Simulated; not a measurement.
# Pd4Sm4, PBE: a self-consistent calculation at fixed positions

Program: an electronic-structure code (development build), plane waves with its own PAW datasets. The cell is a known structure type with other elements put in, then strained and with its atoms displaced. It was generated, and needn't be a real material.

## Input

Lengths are in Å, energies in eV and positions fractional. Keys for the starting density, mixing and convergence are left out.

```yaml
crystal:
  lattice:
    - [7.099856, 0.074872, 0.01291]
    - [0.047212, 4.424318, -0.023172]
    - [0.010429, -0.029686, 5.619708]
  atoms:
    - { symbol: Pd, position: [0.034593, 0.244329, 0.587067] }
    - { symbol: Pd, position: [0.497277, 0.798083, 0.098888] }
    - { symbol: Pd, position: [0.54892, 0.234828, 0.90794] }
    - { symbol: Pd, position: [0.930748, 0.737185, 0.350872] }
    - { symbol: Sm, position: [0.230213, 0.256763, 0.118659] }
    - { symbol: Sm, position: [0.346214, 0.726917, 0.621804] }
    - { symbol: Sm, position: [0.683945, 0.243794, 0.393976] }
    - { symbol: Sm, position: [0.852994, 0.804045, 0.886202] }
kpoints:
  mp_grid: { grid: [3, 4, 3], shift: [0.5, 0.0, 0.5] }
magnetization:
  spin_polarized: false
scf:
  occupations: { method: fermi_dirac }
  lower_state_search: "off"
hamiltonian:
  pseudopotentials: { kind: paw }
  xc: pbe
basis:
  ecutwfc: 420
```

## Result

- Free energy: -60855.3156 eV per cell, -7606.9145 eV per atom (its zero depends on the PAW datasets)
- Energy extrapolated to zero smearing: -60853.7704 eV per cell
- Valence electrons: 136
- k-points at the start of the run: 19
- Spin: not polarised

Electrons near each atom are the smooth valence density's integral over a sphere (radii in Å: Pd 1.40, Sm 1.40). The spheres may overlap, only waves up to 11 Å⁻¹ are summed, and the values aren't ionic charges.

| Atom | Electrons |
|---|---|
| Pd 1 | 17.41 |
| Pd 2 | 17.71 |
| Pd 3 | 17.74 |
| Pd 4 | 17.43 |
| Sm 5 | 13.86 |
| Sm 6 | 13.73 |
| Sm 7 | 13.88 |
| Sm 8 | 13.83 |

Long-wave Fourier components of the smooth valence density, as its integral over the cell times exp(-iG·r), in electrons:

| h k l | d, Å | Re | Im |
|---|---|---|---|
| 1 0 0 | 7.099 | -4.58 | 6.73 |
| 0 0 1 | 5.619 | 2.98 | -4.41 |
| 0 1 0 | 4.423 | 7.26 | -1.42 |
| 1 0 1 | 4.414 | -25.5 | -0.82 |
| 1 0 -1 | 4.398 | -32.1 | 0.01 |
| 1 1 0 | 3.791 | -7.56 | 6.56 |
| 1 -1 0 | 3.719 | 1.44 | 2.63 |
| 2 0 0 | 3.549 | 21.3 | 6.59 |
| 0 1 -1 | 3.494 | 1.54 | 2.47 |
| 0 1 1 | 3.458 | 13.0 | 3.89 |
| 1 1 -1 | 3.153 | -19.2 | -1.11 |
| 1 1 1 | 3.132 | -16.6 | 19.7 |
| 1 -1 1 | 3.117 | 6.29 | -7.98 |
| 1 -1 -1 | 3.086 | 18.0 | -4.05 |

This state isn't known to be the ground state.
